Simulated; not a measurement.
# Sr2W2Sn8, a composed functional: a self-consistent calculation at fixed positions

Program: an electronic-structure code (development build), plane waves with its own PAW datasets. The cell is a known structure type with other elements put in, at an estimated volume. It was generated, and needn't be a real material.

## Input

Lengths are in Å, energies in eV and positions fractional. Keys for the starting density, mixing and convergence are left out.

```yaml
crystal:
  lattice:
    - [0.0, 6.60706482, 0.0]
    - [6.60706482, 0.0, 0.0]
    - [3.30353241, 3.30353241, -7.16572967]
  atoms:
    - { symbol: Sr, position: [0.875, 0.625, 0.75] }
    - { symbol: Sr, position: [0.125, 0.375, 0.25] }
    - { symbol: W, position: [0.375, 0.125, 0.75] }
    - { symbol: W, position: [0.625, 0.875, 0.25] }
    - { symbol: Sn, position: [0.70207, 0.36227, 0.57906] }
    - { symbol: Sn, position: [0.86227, 0.71887, 0.07906] }
    - { symbol: Sn, position: [0.21887, 0.05867, 0.57906] }
    - { symbol: Sn, position: [0.55867, 0.20207, 0.07906] }
    - { symbol: Sn, position: [0.29793, 0.63773, 0.42094] }
    - { symbol: Sn, position: [0.13773, 0.28113, 0.92094] }
    - { symbol: Sn, position: [0.78113, 0.94133, 0.42094] }
    - { symbol: Sn, position: [0.44133, 0.79793, 0.92094] }
kpoints:
  mp_grid: { grid: [3, 3, 3], shift: [0.0, 0.0, 0.5] }
magnetization:
  spin_polarized: false
scf:
  occupations: { method: fermi_dirac }
  lower_state_search: "off"
hamiltonian:
  pseudopotentials: { kind: paw }
  xc: { exchange: b88, correlation: pbe }
basis:
  ecutwfc: 420
```

## Result

- Free energy: -76293.9840 eV per cell, -6357.8320 eV per atom (its zero depends on the PAW datasets)
- Energy extrapolated to zero smearing: -76293.8198 eV per cell
- Valence electrons: 160
- k-points at the start of the run: 6
- Spin: not polarised

Electrons near each atom are the smooth valence density's integral over a sphere (radii in Å: Sr 1.40, W 1.40, Sn 1.40). The spheres may overlap, only waves up to 11 Å⁻¹ are summed, and the values aren't ionic charges.

| Atom | Electrons |
|---|---|
| Sr 1 | 8.27 |
| Sr 2 | 8.27 |
| W 3 | 13.65 |
| W 4 | 13.65 |
| Sn 5 | 12.61 |
| Sn 6 | 12.61 |
| Sn 7 | 12.61 |
| Sn 8 | 12.61 |
| Sn 9 | 12.61 |
| Sn 10 | 12.61 |
| Sn 11 | 12.61 |
| Sn 12 | 12.61 |

Long-wave Fourier components of the smooth valence density, as its integral over the cell times exp(-iG·r), in electrons:

| h k l | d, Å | Re | Im |
|---|---|---|---|
| 0 1 0 | 6.000 | 14.8 | 0.00 |
| 0 1 1 | 6.000 | 14.8 | 0.00 |
| 1 0 0 | 6.000 | -14.8 | 0.00 |
| 1 0 1 | 6.000 | 14.8 | 0.00 |
| 1 1 0 | 3.914 | -32.5 | 0.00 |
| 1 1 2 | 3.914 | 32.5 | 0.00 |
| 1 -1 1 | 3.914 | 32.5 | 0.00 |
| 1 -1 -1 | 3.914 | -32.5 | 0.00 |
| 0 1 2 | 3.871 | -19.0 | 0.00 |
| 0 1 -1 | 3.871 | -19.0 | 0.00 |
| 1 0 2 | 3.871 | 19.0 | 0.00 |
| 1 0 -1 | 3.871 | -19.0 | 0.00 |
| 0 0 2 | 3.583 | 12.0 | 0.00 |
| 0 2 1 | 3.304 | -19.7 | 0.00 |

This state isn't known to be the ground state.
